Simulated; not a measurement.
# Cs2Zr2Cu2S6, r2SCAN: a self-consistent calculation at fixed positions

Program: an electronic-structure code (development build), plane waves with its own PAW datasets. The cell is a known structure type with other elements put in, at an estimated volume. It was generated, and needn't be a real material.

## Input

Lengths are in Å, energies in eV and positions fractional. Keys for the starting density, mixing and convergence are left out.

```yaml
crystal:
  lattice:
    - [3.774779, 0.0, 0.0]
    - [1.887389, -7.660296, 0.0]
    - [0.0, 0.0, -9.879418]
  atoms:
    - { symbol: Cs, position: [0.74457, 0.51086, 0.75] }
    - { symbol: Cs, position: [0.25543, 0.48914, 0.25] }
    - { symbol: Zr, position: [0.0, 0.0, 0.0] }
    - { symbol: Zr, position: [0.0, 0.0, 0.5] }
    - { symbol: Cu, position: [0.46521, 0.06958, 0.75] }
    - { symbol: Cu, position: [0.53479, 0.93042, 0.25] }
    - { symbol: S, position: [0.38538, 0.22924, 0.9511] }
    - { symbol: S, position: [0.61462, 0.77076, 0.4511] }
    - { symbol: S, position: [0.61462, 0.77076, 0.0489] }
    - { symbol: S, position: [0.38538, 0.22924, 0.5489] }
    - { symbol: S, position: [0.05833, 0.88334, 0.75] }
    - { symbol: S, position: [0.94167, 0.11666, 0.25] }
kpoints:
  mp_grid: { grid: [5, 3, 2], shift: [0.0, 0.0, 0.5] }
magnetization:
  spin_polarized: false
scf:
  occupations: { method: fermi_dirac }
  lower_state_search: "off"
hamiltonian:
  pseudopotentials: { kind: paw }
  xc: r2scan
basis:
  ecutwfc: 500
```

## Result

- Free energy: -38477.1873 eV per cell, -3206.4323 eV per atom (its zero depends on the PAW datasets)
- Energy extrapolated to zero smearing: -38477.1851 eV per cell
- Valence electrons: 116
- k-points at the start of the run: 8
- Spin: not polarised

Electrons near each atom are the smooth valence density's integral over a sphere (radii in Å: Cs 1.40, Zr 1.40, Cu 1.40, S 1.32). The spheres may overlap, only waves up to 11 Å⁻¹ are summed, and the values aren't ionic charges.

| Atom | Electrons |
|---|---|
| Cs 1 | 6.70 |
| Cs 2 | 6.70 |
| Zr 3 | 9.86 |
| Zr 4 | 9.86 |
| Cu 5 | 18.74 |
| Cu 6 | 18.74 |
| S 7 | 5.43 |
| S 8 | 5.43 |
| S 9 | 5.43 |
| S 10 | 5.43 |
| S 11 | 5.48 |
| S 12 | 5.48 |

Long-wave Fourier components of the smooth valence density, as its integral over the cell times exp(-iG·r), in electrons:

| h k l | d, Å | Re | Im |
|---|---|---|---|
| 0 1 0 | 7.660 | 49.7 | 0.00 |
| 0 1 1 | 6.054 | 13.3 | 0.00 |
| 0 1 -1 | 6.054 | -13.3 | 0.00 |
| 0 0 2 | 4.940 | -22.2 | 0.00 |
| 0 1 2 | 4.151 | -8.49 | 0.00 |
| 0 1 -2 | 4.151 | -8.49 | 0.00 |
| 0 2 0 | 3.830 | 30.2 | 0.00 |
| 1 0 0 | 3.665 | -21.0 | 0.00 |
| 1 1 0 | 3.665 | -21.0 | 0.00 |
| 0 2 1 | 3.571 | 19.2 | 0.00 |
| 0 2 -1 | 3.571 | -19.2 | 0.00 |
| 1 0 1 | 3.436 | 4.01 | 0.00 |
| 1 0 -1 | 3.436 | -4.01 | 0.00 |
| 1 1 1 | 3.436 | -4.01 | 0.00 |

This state isn't known to be the ground state.
